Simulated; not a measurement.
# Sb4Pd2Nd2, PBE: a self-consistent calculation at fixed positions

Program: an electronic-structure code (development build), plane waves with its own PAW datasets. The cell is strained, with displaced atoms. It was generated, and needn't be a real material.

## Input

Lengths are in Å, energies in eV and positions fractional. Keys for the starting density, mixing and convergence are left out.

```yaml
crystal:
  lattice:
    - [4.420118, 0.043996, -0.029357]
    - [0.043996, 4.433879, -0.040454]
    - [-0.064158, -0.08841, 9.95592]
  atoms:
    - { symbol: Sb, position: [0.758672, 0.273633, 0.507976] }
    - { symbol: Sb, position: [0.199249, 0.667459, 0.491923] }
    - { symbol: Pd, position: [0.751218, 0.243824, 0.98377] }
    - { symbol: Pd, position: [0.2361, 0.736428, 0.984193] }
    - { symbol: Nd, position: [0.266747, 0.186892, 0.242969] }
    - { symbol: Nd, position: [0.730735, 0.763327, 0.755014] }
    - { symbol: Sb, position: [0.2749, 0.251875, 0.66646] }
    - { symbol: Sb, position: [0.743456, 0.718017, 0.348898] }
kpoints:
  mp_grid: { grid: [4, 4, 2], shift: [0.0, 0.0, 0.0] }
magnetization:
  spin_polarized: false
scf:
  occupations: { method: fermi_dirac }
  lower_state_search: "off"
hamiltonian:
  pseudopotentials: { kind: paw }
  xc: pbe
basis:
  ecutwfc: 420
```

## Result

- Free energy: -54538.0118 eV per cell, -6817.2515 eV per atom (its zero depends on the PAW datasets)
- Energy extrapolated to zero smearing: -54537.3893 eV per cell
- Valence electrons: 124
- k-points at the start of the run: 20
- Spin: not polarised

Electrons near each atom are the smooth valence density's integral over a sphere (radii in Å: Sb 1.40, Pd 1.40, Nd 1.40). The spheres may overlap, only waves up to 11 Å⁻¹ are summed, and the values aren't ionic charges.

| Atom | Electrons |
|---|---|
| Sb 1 | 13.60 |
| Sb 2 | 13.65 |
| Pd 3 | 16.99 |
| Pd 4 | 17.00 |
| Nd 5 | 11.52 |
| Nd 6 | 11.57 |
| Sb 7 | 13.42 |
| Sb 8 | 13.53 |

Long-wave Fourier components of the smooth valence density, as its integral over the cell times exp(-iG·r), in electrons:

| h k l | d, Å | Re | Im |
|---|---|---|---|
| 0 0 1 | 9.954 | -8.15 | 4.23 |
| 0 0 2 | 4.977 | 23.6 | 6.85 |
| 0 1 0 | 4.433 | -6.01 | -0.94 |
| 1 0 0 | 4.419 | 1.17 | 0.76 |
| 0 1 -1 | 4.076 | 5.69 | 1.35 |
| 1 0 -1 | 4.058 | -1.16 | -0.26 |
| 0 1 1 | 4.023 | 10.1 | -0.42 |
| 1 0 1 | 4.020 | -2.07 | -2.78 |
| 0 1 -2 | 3.340 | 10.4 | 2.39 |
| 1 0 -2 | 3.326 | 23.7 | 0.70 |
| 0 0 3 | 3.318 | 22.3 | 4.65 |
| 1 0 2 | 3.284 | -9.07 | 3.50 |
| 0 1 2 | 3.281 | -29.0 | -2.31 |
| 1 1 0 | 3.161 | 7.52 | 4.55 |

This state isn't known to be the ground state.
